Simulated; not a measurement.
# Li2Cr2V2O8, PBE +U: a self-consistent calculation at fixed positions

Program: an electronic-structure code (development build), plane waves with its own PAW datasets. The cell is a known structure type with other elements put in, at an estimated volume. It was generated, and needn't be a real material.

## Input

Lengths are in Å, energies in eV and positions fractional. Keys for the starting density, mixing and convergence are left out.

```yaml
crystal:
  lattice:
    - [0.0, 5.83876483, 0.0]
    - [5.69101193, 0.0, 0.0]
    - [2.84550647, 2.91938292, -4.40143842]
  atoms:
    - { symbol: Li, position: [0.0, 0.0, 0.5] }
    - { symbol: Li, position: [0.0, 0.5, 0.5] }
    - { symbol: Cr, position: [0.0, 0.0, 0.0], spin: 3.0 }
    - { symbol: Cr, position: [0.5, 0.0, 0.0], spin: -3.0 }
    - { symbol: V, position: [0.636, 0.386, 0.228], spin: 2.0 }
    - { symbol: V, position: [0.364, 0.614, 0.772], spin: -2.0 }
    - { symbol: O, position: [0.2912, 0.2748, 0.4504] }
    - { symbol: O, position: [0.7584, 0.2748, 0.4504] }
    - { symbol: O, position: [0.7088, 0.7252, 0.5496] }
    - { symbol: O, position: [0.2416, 0.7252, 0.5496] }
    - { symbol: O, position: [0.2493, 0.2345, 0.0014] }
    - { symbol: O, position: [0.2493, 0.7641, 0.0014] }
    - { symbol: O, position: [0.7507, 0.2359, 0.9986] }
    - { symbol: O, position: [0.7507, 0.7655, 0.9986] }
kpoints:
  mp_grid: { grid: [4, 4, 4], shift: [0.0, 0.0, 0.0] }
magnetization:
  spin_polarized: true
scf:
  occupations: { method: fermi_dirac }
hamiltonian:
  pseudopotentials: { kind: paw }
  xc: pbe
  hubbard:
    projectors: all-electron-ortho-atomic
    sites:
      - { species: Cr, l: d, u_eff: 3.55 }
      - { species: V, l: d, u_eff: 2.1 }
basis:
  ecutwfc: 420
```

## Result

- Free energy: -17531.1163 eV per cell, -1252.2226 eV per atom (its zero depends on the PAW datasets)
- Energy extrapolated to zero smearing: -17531.1148 eV per cell
- Valence electrons: 108
- k-points at the start of the run: 24
- Spin: collinear
- Total spin moment of the cell: about 0.0 μB

Electrons near each atom are the smooth valence density's integral over a sphere (radii in Å: Li 1.40, Cr 1.40, V 1.40, O 0.95). The spheres may overlap, only waves up to 11 Å⁻¹ are summed, and the values aren't ionic charges. The spin moments are the program's own, from other spheres that don't overlap.

| Atom | Electrons | Spin moment, μB |
|---|---|---|
| Li 1 | 3.17 | 0.00 |
| Li 2 | 3.17 | 0.00 |
| Cr 3 | 13.73 | 2.95 |
| Cr 4 | 13.73 | -2.95 |
| V 5 | 14.43 | 0.00 |
| V 6 | 14.43 | 0.00 |
| O 7 | 5.73 | -0.01 |
| O 8 | 5.73 | 0.01 |
| O 9 | 5.73 | -0.01 |
| O 10 | 5.73 | 0.01 |
| O 11 | 5.80 | 0.00 |
| O 12 | 5.80 | 0.00 |
| O 13 | 5.80 | 0.00 |
| O 14 | 5.80 | 0.00 |

Long-wave Fourier components of the smooth valence density, as its integral over the cell times exp(-iG·r), in electrons:

| h k l | d, Å | Re | Im |
|---|---|---|---|
| 1 0 1 | 4.866 | 11.2 | 0.00 |
| 1 0 0 | 4.866 | -11.2 | 0.00 |
| 0 1 1 | 4.779 | 6.14 | 0.00 |
| 0 1 0 | 4.779 | 6.14 | 0.00 |
| 0 0 1 | 4.401 | 21.8 | 0.00 |
| 1 1 2 | 2.990 | -16.6 | 0.00 |
| 1 -1 1 | 2.990 | -16.6 | 0.00 |
| 1 -1 -1 | 2.990 | 16.6 | 0.00 |
| 1 1 0 | 2.990 | 16.6 | 0.00 |
| 2 0 1 | 2.919 | -1.60 | 0.00 |
| 0 2 1 | 2.845 | 30.4 | 0.00 |
| 1 0 2 | 2.622 | 14.1 | 0.00 |
| 1 0 -1 | 2.622 | -14.1 | 0.00 |
| 0 1 2 | 2.608 | 34.0 | 0.00 |

This state isn't known to be the ground state.
